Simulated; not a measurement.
# Ce5NdC3B2Br3, a composed functional: a self-consistent calculation at fixed positions

Program: an electronic-structure code (development build), plane waves with its own PAW datasets. The cell is a crystal's, with a point defect. It was generated, and needn't be a real material.

## Input

Lengths are in Å, energies in eV and positions fractional. Keys for the starting density, mixing and convergence are left out.

```yaml
crystal:
  lattice:
    - [8.39595, 0.097981, -0.006059]
    - [0.043614, 3.870315, -0.033731]
    - [-3.828817, -0.127764, 9.436108]
  atoms:
    - { symbol: Ce, position: [0.379095, 0.522444, 0.223231] }
    - { symbol: Ce, position: [0.617171, 0.4883, 0.779987] }
    - { symbol: Ce, position: [0.278431, 0.983456, 0.496141] }
    - { symbol: Nd, position: [0.721861, 0.009626, 0.525046] }
    - { symbol: C, position: [0.485169, 0.453897, 0.48927] }
    - { symbol: B, position: [0.101521, 0.024761, 0.066336] }
    - { symbol: B, position: [0.928228, 0.007603, 0.947873] }
    - { symbol: Br, position: [0.638918, 0.966167, 0.184684] }
    - { symbol: Br, position: [0.333793, 0.984176, 0.811669] }
    - { symbol: Br, position: [0.019371, 0.538041, 0.50707] }
    - { symbol: Ce, position: [0.929062, 0.512155, 0.146157] }
    - { symbol: Ce, position: [0.050876, 0.483031, 0.839565] }
    - { symbol: C, position: [0.167768, 0.013618, 0.244992] }
    - { symbol: C, position: [0.837187, 0.96942, 0.769934] }
kpoints:
  mp_grid: { grid: [3, 5, 2], shift: [0.5, 0.0, 0.0] }
magnetization:
  spin_polarized: false
scf:
  occupations: { method: fermi_dirac }
  lower_state_search: standard
hamiltonian:
  pseudopotentials: { kind: paw }
  xc: { exchange: r2scan, correlation: pbe }
basis:
  ecutwfc: 500
```

## Result

- Free energy: -49744.3854 eV per cell, -3553.1704 eV per atom (its zero depends on the PAW datasets)
- Energy extrapolated to zero smearing: -49743.8073 eV per cell
- Valence electrons: 113
- k-points at the start of the run: 16
- Spin: not polarised

Electrons near each atom are the smooth valence density's integral over a sphere (radii in Å: Ce 1.40, Nd 1.40, C 1.06, B 1.15, Br 1.40). The spheres may overlap, only waves up to 11 Å⁻¹ are summed, and the values aren't ionic charges.

| Atom | Electrons |
|---|---|
| Ce 1 | 9.33 |
| Ce 2 | 9.32 |
| Ce 3 | 9.39 |
| Nd 4 | 11.62 |
| C 5 | 3.60 |
| B 6 | 3.29 |
| B 7 | 3.35 |
| Br 8 | 6.20 |
| Br 9 | 6.21 |
| Br 10 | 6.24 |
| Ce 11 | 9.34 |
| Ce 12 | 9.39 |
| C 13 | 3.77 |
| C 14 | 3.85 |

Long-wave Fourier components of the smooth valence density, as its integral over the cell times exp(-iG·r), in electrons:

| h k l | d, Å | Re | Im |
|---|---|---|---|
| 0 0 1 | 9.432 | -6.77 | 2.08 |
| 1 0 0 | 7.777 | 3.73 | 0.81 |
| 1 0 -1 | 7.557 | 19.8 | -1.63 |
| 1 0 1 | 5.127 | 3.05 | 1.22 |
| 1 0 -2 | 4.941 | -0.92 | 1.42 |
| 0 0 2 | 4.716 | -4.61 | -2.69 |
| 2 0 -1 | 4.194 | 6.11 | 2.43 |
| 2 0 0 | 3.889 | -0.78 | -0.61 |
| 0 1 0 | 3.869 | 0.48 | 1.70 |
| 2 0 -2 | 3.778 | -7.27 | -2.80 |
| 0 1 -1 | 3.602 | -11.0 | -0.79 |
| 0 1 1 | 3.558 | -7.64 | 0.68 |
| 1 0 2 | 3.492 | 11.3 | 1.60 |
| 1 1 0 | 3.485 | -3.33 | 1.79 |

This state isn't known to be the ground state.
